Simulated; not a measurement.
# Co2Ta2N2, PBEsol: a self-consistent calculation at fixed positions

Program: an electronic-structure code (development build), plane waves with its own PAW datasets. The cell is a known structure type with other elements put in, at an estimated volume. It was generated, and needn't be a real material.

## Input

Lengths are in Å, energies in eV and positions fractional. Keys for the starting density, mixing and convergence are left out.

```yaml
crystal:
  lattice:
    - [2.99849396, 0.0, 0.0]
    - [0.0, 2.99849396, 0.0]
    - [0.0, 0.0, 7.59112417]
  atoms:
    - { symbol: Co, position: [0.0, 0.5, 0.9], spin: 3.0 }
    - { symbol: Co, position: [0.5, 0.0, 0.1], spin: 3.0 }
    - { symbol: Ta, position: [0.0, 0.5, 0.335], spin: 0.0 }
    - { symbol: Ta, position: [0.5, 0.0, 0.665], spin: 0.0 }
    - { symbol: "N", position: [0.0, 0.5, 0.617], spin: 0.0 }
    - { symbol: "N", position: [0.5, 0.0, 0.383], spin: 0.0 }
kpoints:
  mp_grid: { grid: [6, 6, 3], shift: [0.5, 0.5, 0.5] }
magnetization:
  spin_polarized: true
scf:
  occupations: { method: fermi_dirac }
hamiltonian:
  pseudopotentials: { kind: paw }
  xc: pbesol
basis:
  ecutwfc: 420
```

## Result

- Free energy: -30560.0098 eV per cell, -5093.3350 eV per atom (its zero depends on the PAW datasets)
- Energy extrapolated to zero smearing: -30559.9453 eV per cell
- Valence electrons: 70
- k-points at the start of the run: 12
- Spin: collinear
- Total spin moment of the cell: about 2.8 μB

Electrons near each atom are the smooth valence density's integral over a sphere (radii in Å: Co 1.39, Ta 1.40, N 1.02). The spheres may overlap, only waves up to 11 Å⁻¹ are summed, and the values aren't ionic charges. The spin moments are the program's own, from other spheres that don't overlap.

| Atom | Electrons | Spin moment, μB |
|---|---|---|
| Co 1 | 16.74 | 1.40 |
| Co 2 | 16.74 | 1.40 |
| Ta 3 | 11.60 | 0.00 |
| Ta 4 | 11.60 | 0.00 |
| N 5 | 5.15 | 0.01 |
| N 6 | 5.15 | 0.01 |

Long-wave Fourier components of the smooth valence density, as its integral over the cell times exp(-iG·r), in electrons:

| h k l | d, Å | Re | Im |
|---|---|---|---|
| 0 0 1 | 7.591 | 7.49 | 0.00 |
| 0 0 2 | 3.796 | 1.44 | 0.00 |
| 0 1 1 | 2.789 | 0.00 | -8.13 |
| 0 1 -1 | 2.789 | 0.00 | 8.13 |
| 1 0 1 | 2.789 | 0.00 | 8.13 |
| 1 0 -1 | 2.789 | 0.00 | -8.13 |
| 0 0 3 | 2.530 | 6.74 | 0.00 |
| 0 1 2 | 2.353 | 0.00 | -23.5 |
| 0 1 -2 | 2.353 | 0.00 | 23.5 |
| 1 0 2 | 2.353 | 0.00 | 23.5 |
| 1 0 -2 | 2.353 | 0.00 | -23.5 |
| 1 1 0 | 2.120 | -32.2 | 0.00 |
| 1 -1 0 | 2.120 | -32.2 | 0.00 |
| 1 1 1 | 2.042 | -8.77 | 0.00 |

This state isn't known to be the ground state.
